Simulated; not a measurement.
# IrHg6Ba2Sr, PBE: a self-consistent calculation at fixed positions

Program: an electronic-structure code (development build), plane waves with its own PAW datasets. The cell is a known structure type with other elements put in, then strained and with its atoms displaced. It was generated, and needn't be a real material.

## Input

Lengths are in Å, energies in eV and positions fractional. Keys for the starting density, mixing and convergence are left out.

```yaml
crystal:
  lattice:
    - [7.219003, 0.093822, -0.058636]
    - [3.63864, 6.311832, -0.044071]
    - [3.535782, 2.100082, 5.962584]
  atoms:
    - { symbol: Ir, position: [0.529997, 0.505054, 0.486719] }
    - { symbol: Hg, position: [0.728865, 0.71984, 0.297987] }
    - { symbol: Hg, position: [0.260102, 0.744029, 0.712451] }
    - { symbol: Hg, position: [0.712343, 0.29591, 0.729398] }
    - { symbol: Hg, position: [0.256131, 0.277343, 0.739541] }
    - { symbol: Hg, position: [0.275329, 0.741497, 0.255593] }
    - { symbol: Hg, position: [0.723512, 0.300205, 0.268466] }
    - { symbol: Ba, position: [0.274748, 0.214698, 0.249263] }
    - { symbol: Ba, position: [0.734005, 0.748175, 0.722475] }
    - { symbol: Sr, position: [0.00729, 0.998315, 0.014704] }
kpoints:
  mp_grid: { grid: [3, 3, 3], shift: [0.0, 0.0, 0.5] }
magnetization:
  spin_polarized: false
scf:
  occupations: { method: fermi_dirac }
  lower_state_search: "off"
hamiltonian:
  pseudopotentials: { kind: paw }
  xc: pbe
basis:
  ecutwfc: 420
```

## Result

- Free energy: -110251.1857 eV per cell, -11025.1186 eV per atom (its zero depends on the PAW datasets)
- Energy extrapolated to zero smearing: -110251.0565 eV per cell
- Valence electrons: 167
- k-points at the start of the run: 14
- Spin: not polarised

Electrons near each atom are the smooth valence density's integral over a sphere (radii in Å: Ir 1.40, Hg 1.40, Ba 1.40, Sr 1.40). The spheres may overlap, only waves up to 11 Å⁻¹ are summed, and the values aren't ionic charges.

| Atom | Electrons |
|---|---|
| Ir 1 | 17.60 |
| Hg 2 | 19.16 |
| Hg 3 | 18.85 |
| Hg 4 | 19.11 |
| Hg 5 | 18.72 |
| Hg 6 | 18.84 |
| Hg 7 | 19.11 |
| Ba 8 | 7.36 |
| Ba 9 | 7.37 |
| Sr 10 | 8.44 |

Long-wave Fourier components of the smooth valence density, as its integral over the cell times exp(-iG·r), in electrons:

| h k l | d, Å | Re | Im |
|---|---|---|---|
| 0 0 1 | 5.996 | -23.3 | -1.79 |
| 0 1 0 | 5.930 | -23.5 | 2.20 |
| 1 1 1 | 5.904 | -20.0 | 1.78 |
| 1 0 0 | 5.895 | -22.2 | 1.81 |
| 1 1 0 | 5.218 | 42.9 | -12.0 |
| 0 1 1 | 5.121 | 44.0 | -6.13 |
| 1 0 1 | 5.073 | 43.0 | -4.63 |
| 1 0 -1 | 3.668 | -0.13 | -8.59 |
| 0 1 -1 | 3.667 | 0.50 | -5.07 |
| 1 2 1 | 3.642 | 0.76 | 1.64 |
| 1 1 2 | 3.621 | -0.43 | -5.92 |
| 2 1 1 | 3.608 | -1.66 | -2.44 |
| 1 -1 0 | 3.587 | 1.09 | -11.7 |
| 1 1 -1 | 3.156 | 2.03 | 5.96 |

This state isn't known to be the ground state.
